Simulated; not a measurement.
# Si2Mg2La, PBE: a self-consistent calculation at fixed positions

Program: an electronic-structure code (development build), plane waves with its own PAW datasets. The cell is a known structure type with other elements put in, then strained and with its atoms displaced. It was generated, and needn't be a real material.

## Input

Lengths are in Å, energies in eV and positions fractional. Keys for the starting density, mixing and convergence are left out.

```yaml
crystal:
  lattice:
    - [2.14189, 3.699761, 0.006369]
    - [-2.124984, 3.69, 0.008682]
    - [-0.003774, 0.014182, 6.969253]
  atoms:
    - { symbol: Si, position: [0.348788, 0.374501, 0.245909] }
    - { symbol: Si, position: [0.576064, 0.704002, 0.806078] }
    - { symbol: Mg, position: [0.487861, 0.264839, 0.690849] }
    - { symbol: Mg, position: [0.64538, 0.729118, 0.346327] }
    - { symbol: La, position: [0.01439, 0.967113, 0.973643] }
kpoints:
  mp_grid: { grid: [5, 5, 3], shift: [0.5, 0.5, 0.0] }
magnetization:
  spin_polarized: false
scf:
  occupations: { method: fermi_dirac }
  lower_state_search: "off"
hamiltonian:
  pseudopotentials: { kind: paw }
  xc: pbe
basis:
  ecutwfc: 420
```

## Result

- Free energy: -11367.3493 eV per cell, -2273.4699 eV per atom (its zero depends on the PAW datasets)
- Energy extrapolated to zero smearing: -11367.3091 eV per cell
- Valence electrons: 39
- k-points at the start of the run: 38
- Spin: not polarised

Electrons near each atom are the smooth valence density's integral over a sphere (radii in Å: Si 1.40, Mg 1.40, La 1.40). The spheres may overlap, only waves up to 11 Å⁻¹ are summed, and the values aren't ionic charges.

| Atom | Electrons |
|---|---|
| Si 1 | 3.30 |
| Si 2 | 3.79 |
| Mg 3 | 9.34 |
| Mg 4 | 9.07 |
| La 5 | 8.55 |

Long-wave Fourier components of the smooth valence density, as its integral over the cell times exp(-iG·r), in electrons:

| h k l | d, Å | Re | Im |
|---|---|---|---|
| 0 0 1 | 6.969 | 1.48 | 2.26 |
| 1 0 0 | 3.702 | -9.70 | 4.34 |
| 1 1 0 | 3.695 | -0.45 | 2.83 |
| 0 1 0 | 3.688 | 1.88 | 1.60 |
| 0 0 2 | 3.485 | -6.35 | 4.64 |
| 1 0 1 | 3.271 | 12.9 | -6.09 |
| 1 1 1 | 3.270 | -1.22 | 5.52 |
| 1 0 -1 | 3.268 | 5.53 | -0.48 |
| 0 1 1 | 3.264 | 15.4 | 1.41 |
| 1 1 -1 | 3.259 | 15.8 | -4.74 |
| 0 1 -1 | 3.256 | -5.37 | -1.57 |
| 1 1 2 | 2.540 | 13.5 | -6.44 |
| 1 0 2 | 2.539 | 4.42 | -0.27 |
| 0 1 2 | 2.537 | -7.08 | 3.50 |

This state isn't known to be the ground state.
